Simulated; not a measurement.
# MoF6CoSr2, r2SCAN: a self-consistent calculation at fixed positions

Program: an electronic-structure code (development build), plane waves with its own PAW datasets. The cell is a known structure type with other elements put in, at an estimated volume. It was generated, and needn't be a real material.

## Input

Lengths are in Å, energies in eV and positions fractional. Keys for the starting density, mixing and convergence are left out.

```yaml
crystal:
  lattice:
    - [0.0, 4.093057, 4.093057]
    - [4.093057, 0.0, 4.093057]
    - [4.093057, 4.093057, 0.0]
  atoms:
    - { symbol: Mo, position: [0.0, 0.0, 0.0] }
    - { symbol: F, position: [0.75, 0.25, 0.25] }
    - { symbol: F, position: [0.25, 0.75, 0.25] }
    - { symbol: F, position: [0.25, 0.75, 0.75] }
    - { symbol: F, position: [0.75, 0.25, 0.75] }
    - { symbol: F, position: [0.25, 0.25, 0.75] }
    - { symbol: F, position: [0.75, 0.75, 0.25] }
    - { symbol: Co, position: [0.5, 0.5, 0.5] }
    - { symbol: Sr, position: [0.25, 0.25, 0.25] }
    - { symbol: Sr, position: [0.75, 0.75, 0.75] }
kpoints:
  mp_grid: { grid: [4, 4, 4], shift: [0.0, 0.0, 0.0] }
magnetization:
  spin_polarized: false
scf:
  occupations: { method: fermi_dirac }
  lower_state_search: "off"
hamiltonian:
  pseudopotentials: { kind: paw }
  xc: r2scan
basis:
  ecutwfc: 500
```

## Result

- Free energy: -22070.2860 eV per cell, -2207.0286 eV per atom (its zero depends on the PAW datasets)
- Energy extrapolated to zero smearing: -22070.0014 eV per cell
- Valence electrons: 93
- k-points at the start of the run: 8
- Spin: not polarised

Electrons near each atom are the smooth valence density's integral over a sphere (radii in Å: Mo 1.40, F 0.96, Co 1.39, Sr 1.40). The spheres may overlap, only waves up to 11 Å⁻¹ are summed, and the values aren't ionic charges.

| Atom | Electrons |
|---|---|
| Mo 1 | 13.26 |
| F 2 | 6.78 |
| F 3 | 6.78 |
| F 4 | 6.78 |
| F 5 | 6.78 |
| F 6 | 6.78 |
| F 7 | 6.78 |
| Co 8 | 16.85 |
| Sr 9 | 7.95 |
| Sr 10 | 7.95 |

Long-wave Fourier components of the smooth valence density, as its integral over the cell times exp(-iG·r), in electrons:

| h k l | d, Å | Re | Im |
|---|---|---|---|
| 0 0 1 | 4.726 | -4.04 | 0.00 |
| 0 1 0 | 4.726 | -4.04 | 0.00 |
| 1 0 0 | 4.726 | -4.04 | 0.00 |
| 1 1 1 | 4.726 | -4.04 | 0.00 |
| 0 1 1 | 4.093 | 24.4 | 0.00 |
| 1 0 1 | 4.093 | 24.4 | 0.00 |
| 1 1 0 | 4.093 | 24.4 | 0.00 |
| 0 1 -1 | 2.894 | 18.1 | 0.00 |
| 1 0 -1 | 2.894 | 18.1 | 0.00 |
| 1 1 2 | 2.894 | 18.1 | 0.00 |
| 1 2 1 | 2.894 | 18.1 | 0.00 |
| 1 -1 0 | 2.894 | 18.1 | 0.00 |
| 2 1 1 | 2.894 | 18.1 | 0.00 |
| 0 1 2 | 2.468 | -5.14 | 0.00 |

This state isn't known to be the ground state.
